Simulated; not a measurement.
# O8Be6Sr2, PBE: a self-consistent calculation at fixed positions

Program: an electronic-structure code (development build), plane waves with its own PAW datasets. The cell is a slab in vacuum. It was generated, and needn't be a real material.

## Input

Lengths are in Å, energies in eV and positions fractional. Keys for the starting density, mixing and convergence are left out.

```yaml
crystal:
  lattice:
    - [4.692644, 0.0, 0.0]
    - [0.003523, 9.118741, 0.0]
    - [0.0, 0.0, 18.04617379]
  atoms:
    - { symbol: O, position: [0.741061, 0.248922, 0.57774686] }
    - { symbol: O, position: [0.744675, 0.747053, 0.42670251] }
    - { symbol: Be, position: [0.260602, 0.997849, 0.49938143] }
    - { symbol: Be, position: [0.254989, 0.497719, 0.4999211] }
    - { symbol: O, position: [0.58148, 0.002388, 0.50219452] }
    - { symbol: O, position: [0.110078, 0.499971, 0.57740409] }
    - { symbol: O, position: [0.089309, 0.001021, 0.42449208] }
    - { symbol: O, position: [0.585053, 0.501762, 0.50925608] }
    - { symbol: O, position: [0.094488, 0.994631, 0.57735635] }
    - { symbol: O, position: [0.093277, 0.49716, 0.42305736] }
    - { symbol: Sr, position: [0.749875, 0.24788, 0.4204783] }
    - { symbol: Sr, position: [0.74441, 0.751347, 0.5795217] }
    - { symbol: Be, position: [0.745141, 0.582707, 0.42842829] }
    - { symbol: Be, position: [0.757492, 0.923949, 0.42989152] }
    - { symbol: Be, position: [0.743556, 0.079217, 0.57308931] }
    - { symbol: Be, position: [0.777105, 0.433665, 0.57701292] }
kpoints:
  mp_grid: { grid: [4, 2, 1], shift: [0.5, 0.5, 0.0] }
magnetization:
  spin_polarized: false
scf:
  occupations: { method: fermi_dirac }
hamiltonian:
  pseudopotentials: { kind: paw }
  xc: pbe
basis:
  ecutwfc: 420
efield:
  axis: 3
  dipole_correction: true
  amplitude: -0.226
```

## Result

- Free energy: -12197.5461 eV per cell, -762.3466 eV per atom (its zero depends on the PAW datasets)
- Energy extrapolated to zero smearing: -12197.5460 eV per cell
- Valence electrons: 80
- k-points at the start of the run: 4
- Spin: not polarised

Electrons near each atom are the smooth valence density's integral over a sphere (radii in Å: O 0.95, Be 1.31, Sr 1.40). The spheres may overlap, only waves up to 11 Å⁻¹ are summed, and the values aren't ionic charges.

| Atom | Electrons |
|---|---|
| O 1 | 5.70 |
| O 2 | 5.76 |
| Be 3 | 4.51 |
| Be 4 | 4.46 |
| O 5 | 5.86 |
| O 6 | 5.70 |
| O 7 | 5.69 |
| O 8 | 5.81 |
| O 9 | 5.64 |
| O 10 | 5.65 |
| Sr 11 | 7.94 |
| Sr 12 | 7.96 |
| Be 13 | 3.28 |
| Be 14 | 3.24 |
| Be 15 | 3.44 |
| Be 16 | 3.28 |

Long-wave Fourier components of the smooth valence density, as its integral over the cell times exp(-iG·r), in electrons:

| h k l | d, Å | Re | Im |
|---|---|---|---|
| 0 0 1 | 18.046 | -71.6 | 0.84 |
| 0 1 0 | 9.119 | 0.09 | 0.13 |
| 0 0 2 | 9.023 | 49.3 | -1.37 |
| 0 1 1 | 8.139 | -1.25 | -0.41 |
| 0 1 -1 | 8.139 | 1.01 | 0.00 |
| 0 1 2 | 6.414 | 1.83 | 0.82 |
| 0 1 -2 | 6.414 | -1.41 | -0.06 |
| 0 0 3 | 6.015 | -20.9 | 1.47 |
| 0 1 3 | 5.021 | -1.50 | -1.25 |
| 0 1 -3 | 5.021 | 0.89 | 0.16 |
| 1 0 0 | 4.693 | 8.55 | 18.9 |
| 0 2 0 | 4.559 | 13.0 | -0.23 |
| 1 0 1 | 4.542 | -6.37 | -17.6 |
| 1 0 -1 | 4.542 | -6.28 | -16.4 |

This state isn't known to be the ground state.
